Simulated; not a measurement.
# Y8Be4Ca2, r2SCAN: a self-consistent calculation at fixed positions

Program: an electronic-structure code (development build), plane waves with its own PAW datasets. The cell is a known structure type with other elements put in, at an estimated volume. It was generated, and needn't be a real material.

## Input

Lengths are in Å, energies in eV and positions fractional. Keys for the starting density, mixing and convergence are left out.

```yaml
crystal:
  lattice:
    - [6.644113, 0.0, 0.0]
    - [0.0, 4.499605, 0.0]
    - [-1.662033, 0.0, 8.272579]
  atoms:
    - { symbol: "Y", position: [0.6377, 0.25, 0.0746] }
    - { symbol: "Y", position: [0.3623, 0.75, 0.9254] }
    - { symbol: "Y", position: [0.1361, 0.25, 0.0713] }
    - { symbol: "Y", position: [0.8639, 0.75, 0.9287] }
    - { symbol: Be, position: [0.3434, 0.25, 0.8882] }
    - { symbol: Be, position: [0.6566, 0.75, 0.1118] }
    - { symbol: Ca, position: [0.7309, 0.25, 0.4273] }
    - { symbol: Ca, position: [0.2691, 0.75, 0.5727] }
    - { symbol: "Y", position: [0.5472, 0.25, 0.6968] }
    - { symbol: "Y", position: [0.4528, 0.75, 0.3032] }
    - { symbol: "Y", position: [0.0612, 0.25, 0.6934] }
    - { symbol: "Y", position: [0.9388, 0.75, 0.3066] }
    - { symbol: Be, position: [0.8454, 0.25, 0.871] }
    - { symbol: Be, position: [0.1546, 0.75, 0.129] }
kpoints:
  mp_grid: { grid: [3, 4, 2], shift: [0.5, 0.0, 0.5] }
magnetization:
  spin_polarized: false
scf:
  occupations: { method: gaussian, width: 0.0138 }
  lower_state_search: "off"
hamiltonian:
  pseudopotentials: { kind: paw }
  xc: r2scan
basis:
  ecutwfc: 500
```

## Result

- Free energy: -34866.1094 eV per cell, -2490.4364 eV per atom (its zero depends on the PAW datasets)
- Energy extrapolated to zero smearing: -34866.1086 eV per cell
- Valence electrons: 116
- k-points at the start of the run: 9
- Spin: not polarised

Electrons near each atom are the smooth valence density's integral over a sphere (radii in Å: Y 1.40, Be 1.31, Ca 1.40). The spheres may overlap, only waves up to 11 Å⁻¹ are summed, and the values aren't ionic charges.

| Atom | Electrons |
|---|---|
| Y 1 | 9.71 |
| Y 2 | 9.71 |
| Y 3 | 9.62 |
| Y 4 | 9.62 |
| Be 5 | 3.09 |
| Be 6 | 3.09 |
| Ca 7 | 8.87 |
| Ca 8 | 8.87 |
| Y 9 | 9.41 |
| Y 10 | 9.41 |
| Y 11 | 9.43 |
| Y 12 | 9.43 |
| Be 13 | 2.97 |
| Be 14 | 2.97 |

Long-wave Fourier components of the smooth valence density, as its integral over the cell times exp(-iG·r), in electrons:

| h k l | d, Å | Re | Im |
|---|---|---|---|
| 0 0 1 | 8.273 | 11.0 | 0.00 |
| 1 0 0 | 6.514 | -2.42 | 0.00 |
| 1 0 -1 | 5.692 | -6.88 | 0.00 |
| 1 0 1 | 4.689 | 9.43 | 0.00 |
| 0 0 2 | 4.136 | 4.24 | 0.00 |
| 0 1 1 | 3.953 | 11.1 | 0.00 |
| 0 1 -1 | 3.953 | -11.1 | 0.00 |
| 1 0 -2 | 3.852 | 10.7 | 0.00 |
| 1 1 0 | 3.702 | 11.9 | 0.00 |
| 1 -1 0 | 3.702 | -11.9 | 0.00 |
| 1 1 -1 | 3.530 | -11.3 | 0.00 |
| 1 -1 -1 | 3.530 | 11.3 | 0.00 |
| 2 0 -1 | 3.257 | 0.41 | 0.00 |
| 2 0 0 | 3.257 | 1.37 | 0.00 |

This state isn't known to be the ground state.
